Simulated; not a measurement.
# TbSb, r2SCAN +U: a self-consistent calculation at fixed positions

Program: an electronic-structure code (development build), plane waves with its own PAW datasets. The cell matches entry 1537716 of the Crystallography Open Database, at 1.044 times its volume per atom.

## Input

Lengths are in Å, energies in eV and positions fractional. Keys for the starting density, mixing and convergence are left out.

```yaml
crystal:
  lattice:
    - [0.0, 3.129543, 3.129543]
    - [3.129543, 0.0, 3.129543]
    - [3.129543, 3.129543, 0.0]
  symmetry: { detect: false, time_reversal: true }
  atoms:
    - { symbol: Tb, position: [0.5, 0.5, 0.5] }
    - { symbol: Sb, position: [0.0, 0.0, 0.0] }
kpoints:
  mp_grid: { grid: [5, 5, 5], shift: [0.0, 0.0, 0.0] }
magnetization:
  spin_polarized: false
scf:
  occupations: { method: fermi_dirac }
hamiltonian:
  pseudopotentials: { kind: paw }
  xc: r2scan
  hubbard:
    projectors: all-electron-ortho-atomic
    sites: [{ species: Tb, l: f, u_eff: 4.31 }]
basis:
  ecutwfc: 500
```

## Result

- Free energy: -16452.5022 eV per cell, -8226.2511 eV per atom (its zero depends on the PAW datasets)
- Energy extrapolated to zero smearing: -16452.4897 eV per cell
- Valence electrons: 34
- k-points at the start of the run: 63
- Spin: not polarised

Electrons near each atom are the smooth valence density's integral over a sphere (radii in Å: Tb 1.40, Sb 1.40). The spheres may overlap, only waves up to 11 Å⁻¹ are summed, and the values aren't ionic charges.

| Atom | Electrons |
|---|---|
| Tb 1 | 16.64 |
| Sb 2 | 13.34 |

Eigenvalues of the Hubbard occupation matrices (for one spin):

- Tb 1 4f: 0.01 0.02 0.03 1.00 1.00 1.00 1.00

Long-wave Fourier components of the smooth valence density, as its integral over the cell times exp(-iG·r), in electrons:

| h k l | d, Å | Re | Im |
|---|---|---|---|
| 0 1 0 | 3.614 | -2.69 | 0.00 |
| 1 0 0 | 3.614 | -2.69 | 0.00 |
| 1 1 1 | 3.614 | -2.69 | 0.00 |
| 0 0 1 | 3.614 | -2.69 | 0.00 |
| 0 1 1 | 3.130 | 21.1 | 0.00 |
| 1 0 1 | 3.130 | 21.1 | 0.00 |
| 1 1 0 | 3.130 | 21.1 | 0.00 |
| 0 1 -1 | 2.213 | 15.2 | 0.00 |
| 1 0 -1 | 2.213 | 15.2 | 0.00 |
| 1 1 2 | 2.213 | 15.2 | 0.00 |
| 1 2 1 | 2.213 | 15.2 | 0.00 |
| 1 -1 0 | 2.213 | 15.2 | 0.00 |
| 2 1 1 | 2.213 | 15.2 | 0.00 |
| 0 1 2 | 1.887 | -1.69 | 0.00 |

This state isn't known to be the ground state.
